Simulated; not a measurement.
# Ba2Ti2O6, r2SCAN +U: a self-consistent calculation at fixed positions

Program: an electronic-structure code (development build), plane waves with its own PAW datasets. The cell matches entry 5910149 of the Crystallography Open Database, at 1.013 times its volume per atom.

## Input

Lengths are in Å, energies in eV and positions fractional. Keys for the starting density, mixing and convergence are left out.

```yaml
crystal:
  lattice:
    - [3.98671513, 3.98671513, 0.0]
    - [3.98671513, -3.98671513, 0.0]
    - [0.0, 0.0, 3.98671513]
  atoms:
    - { symbol: Ba, position: [0.0, 0.0, 0.0] }
    - { symbol: Ba, position: [0.5, 0.5, 0.0] }
    - { symbol: Ti, position: [0.0, 0.5, 0.5] }
    - { symbol: Ti, position: [0.5, 0.0, 0.5] }
    - { symbol: O, position: [0.0, 0.5, 0.0] }
    - { symbol: O, position: [0.5, 0.0, 0.0] }
    - { symbol: O, position: [0.25, 0.75, 0.5] }
    - { symbol: O, position: [0.75, 0.25, 0.5] }
    - { symbol: O, position: [0.25, 0.25, 0.5] }
    - { symbol: O, position: [0.75, 0.75, 0.5] }
kpoints:
  mp_grid: { grid: [3, 3, 5], shift: [0.5, 0.5, 0.0] }
magnetization:
  spin_polarized: true
scf:
  occupations: { method: gaussian, width: 0.0374 }
hamiltonian:
  pseudopotentials: { kind: paw }
  xc: r2scan
  hubbard:
    projectors: all-electron-ortho-atomic
    sites: [{ species: Ti, l: d, u_eff: 3.79 }]
basis:
  ecutwfc: 500
```

## Result

- Free energy: -20361.1833 eV per cell, -2036.1183 eV per atom (its zero depends on the PAW datasets)
- Energy extrapolated to zero smearing: -20361.1833 eV per cell
- Valence electrons: 80
- k-points at the start of the run: 9
- Spin: collinear, with every site's spin moment under 0.01 μB

Electrons near each atom are the smooth valence density's integral over a sphere (radii in Å: Ba 1.40, Ti 1.40, O 0.95). The spheres may overlap, only waves up to 11 Å⁻¹ are summed, and the values aren't ionic charges.

| Atom | Electrons |
|---|---|
| Ba 1 | 7.45 |
| Ba 2 | 7.45 |
| Ti 3 | 11.60 |
| Ti 4 | 11.60 |
| O 5 | 5.77 |
| O 6 | 5.77 |
| O 7 | 5.77 |
| O 8 | 5.77 |
| O 9 | 5.77 |
| O 10 | 5.77 |

Long-wave Fourier components of the smooth valence density, as its integral over the cell times exp(-iG·r), in electrons:

| h k l | d, Å | Re | Im |
|---|---|---|---|
| 1 1 0 | 3.987 | -16.9 | 0.00 |
| 0 0 1 | 3.987 | -16.9 | 0.00 |
| 1 -1 0 | 3.987 | -16.9 | 0.00 |
| 1 1 1 | 2.819 | 10.7 | 0.00 |
| 1 1 -1 | 2.819 | 10.7 | 0.00 |
| 2 0 0 | 2.819 | 10.7 | 0.00 |
| 0 2 0 | 2.819 | 10.7 | 0.00 |
| 1 -1 1 | 2.819 | 10.7 | 0.00 |
| 1 -1 -1 | 2.819 | 10.7 | 0.00 |
| 0 2 1 | 2.302 | 14.3 | 0.00 |
| 0 2 -1 | 2.302 | 14.3 | 0.00 |
| 2 0 1 | 2.302 | 14.3 | 0.00 |
| 2 0 -1 | 2.302 | 14.3 | 0.00 |
| 2 2 0 | 1.993 | 29.5 | 0.00 |

This state isn't known to be the ground state.
